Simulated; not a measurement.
# AuCeCl3, PBE with spin-orbit coupling: a self-consistent calculation at fixed positions

Program: an electronic-structure code (development build), plane waves with its own PAW datasets. The cell is a crystal's, with a point defect. It was generated, and needn't be a real material.

## Input

Lengths are in Å, energies in eV and positions fractional. Keys for the starting density, mixing and convergence are left out.

```yaml
crystal:
  lattice:
    - [4.973102, 0.046134, -0.035586]
    - [0.046134, 5.04584, -0.013259]
    - [-0.035586, -0.013259, 4.994431]
  atoms:
    - { symbol: Au, position: [0.50983, 0.508156, 0.504556] }
    - { symbol: Ce, position: [0.011871, 0.988456, 0.006949], spin: 1, spin_axis: [0.28151, -0.46353, -0.84017] }
    - { symbol: Cl, position: [0.485616, 0.506815, 0.011054] }
    - { symbol: Cl, position: [0.984124, 0.50424, 0.509155] }
    - { symbol: Cl, position: [0.475762, 0.978977, 0.488177] }
kpoints:
  mp_grid: { grid: [4, 4, 4], shift: [0.0, 0.5, 0.5] }
magnetization:
  noncollinear: true
  spin_orbit: true
scf:
  occupations: { method: methfessel_paxton, width: 0.016 }
hamiltonian:
  pseudopotentials: { kind: paw_fr }
  xc: pbe
basis:
  ecutwfc: 420
```

## Result

- Free energy: -23009.7326 eV per cell, -4601.9465 eV per atom (its zero depends on the PAW datasets)
- Energy extrapolated to zero smearing: -23009.7326 eV per cell
- Valence electrons: 52
- k-points at the start of the run: 64
- Spin: spinor wavefunctions
- Total spin moment of the cell: about (0.0, -1.7, 0.0) μB

Electrons near each atom are the smooth valence density's integral over a sphere (radii in Å: Au 1.40, Ce 1.40, Cl 1.28). The spheres may overlap, only waves up to 11 Å⁻¹ are summed, and the values aren't ionic charges. The spin moments are the program's own, under a smooth weight round each atom that overlaps its neighbours', so an atom can show some of a neighbour's spin and they needn't add up to the total.

| Atom | Electrons | Spin moment (x, y, z), μB |
|---|---|---|
| Au 1 | 18.07 | 0.00, 0.02, 0.00 |
| Ce 2 | 9.24 | -0.02, -1.36, -0.02 |
| Cl 3 | 6.29 | 0.00, 0.01, 0.00 |
| Cl 4 | 6.31 | 0.00, 0.01, 0.00 |
| Cl 5 | 6.30 | 0.00, 0.00, 0.00 |

Long-wave Fourier components of the smooth valence density, as its integral over the cell times exp(-iG·r), in electrons:

| h k l | d, Å | Re | Im |
|---|---|---|---|
| 0 1 0 | 5.045 | -13.4 | 2.50 |
| 0 0 1 | 4.994 | -13.3 | -0.37 |
| 1 0 0 | 4.972 | -13.3 | -0.46 |
| 1 1 0 | 3.574 | 15.1 | -2.84 |
| 0 1 -1 | 3.558 | 14.9 | 0.21 |
| 1 0 -1 | 3.549 | 15.0 | -1.65 |
| 0 1 1 | 3.540 | 15.0 | -1.64 |
| 1 -1 0 | 3.509 | 14.7 | -1.10 |
| 1 0 1 | 3.499 | 14.6 | -1.20 |
| 1 1 -1 | 2.926 | 3.16 | 2.69 |
| 1 1 1 | 2.888 | 2.98 | 2.55 |
| 1 -1 -1 | 2.880 | 2.90 | 0.44 |
| 1 -1 1 | 2.862 | 2.87 | 0.38 |
| 0 2 0 | 2.523 | 21.0 | -0.19 |

This state isn't known to be the ground state. An open f shell has many self-consistent states, and a run often ends in a higher one.
